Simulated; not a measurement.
# BH3, r2SCAN: a self-consistent calculation at fixed positions

Program: an electronic-structure code (development build), plane waves with its own PAW datasets. The system is an isolated atom, molecule or cluster in a periodic box.

## Input

Lengths are in Å, energies in eV and positions fractional. Keys for the starting density, mixing and convergence are left out.

```yaml
crystal:
  lattice:
    - [12.96746, 0.0, 0.0]
    - [0.0, 12.852408, 0.0]
    - [0.0, 0.0, 11.241455]
  atoms:
    - { symbol: B, position: [0.512037489, 0.52029246, 0.504450318] }
    - { symbol: H, position: [0.422073788, 0.564081792, 0.513121286] }
    - { symbol: H, position: [0.515168968, 0.425852117, 0.486878714] }
    - { symbol: H, position: [0.577926212, 0.574147883, 0.504431543] }
kpoints:
  mp_grid: { grid: [1, 1, 1], shift: [0.0, 0.0, 0.0] }
magnetization:
  spin_polarized: false
scf:
  occupations: { method: fixed }
  lower_state_search: "off"
hamiltonian:
  pseudopotentials: { kind: paw }
  xc: r2scan
basis:
  ecutwfc: 500
```

## Result

- Free energy: -203.1709 eV per cell, -50.7927 eV per atom (its zero depends on the PAW datasets)
- Valence electrons: 6
- k-points at the start of the run: 1
- Spin: not polarised

Electrons near each atom are the smooth valence density's integral over a sphere (radii in Å: B 1.15, H 0.66). The spheres may overlap, only waves up to 11 Å⁻¹ are summed, and the values aren't ionic charges.

| Atom | Electrons |
|---|---|
| B 1 | 3.08 |
| H 2 | 0.73 |
| H 3 | 0.77 |
| H 4 | 0.88 |

Long-wave Fourier components of the smooth valence density, as its integral over the cell times exp(-iG·r), in electrons:

| h k l | d, Å | Re | Im |
|---|---|---|---|
| 1 0 0 | 12.967 | -5.53 | 0.28 |
| 0 1 0 | 12.852 | -5.47 | 0.74 |
| 0 0 1 | 11.242 | -5.77 | 0.10 |
| 1 1 0 | 9.128 | 5.05 | -0.88 |
| 1 -1 0 | 9.128 | 5.05 | 0.38 |
| 1 0 1 | 8.494 | 5.36 | -0.36 |
| 1 0 -1 | 8.494 | 5.29 | -0.20 |
| 0 1 1 | 8.461 | 5.16 | -0.81 |
| 0 1 -1 | 8.461 | 5.36 | -0.63 |
| 1 1 1 | 7.086 | -4.79 | 0.93 |
| 1 1 -1 | 7.086 | -4.92 | 0.77 |
| 1 -1 1 | 7.086 | -4.99 | -0.29 |
| 1 -1 -1 | 7.086 | -4.74 | -0.43 |
| 2 0 0 | 6.484 | 4.32 | -0.51 |

This state isn't known to be the ground state.
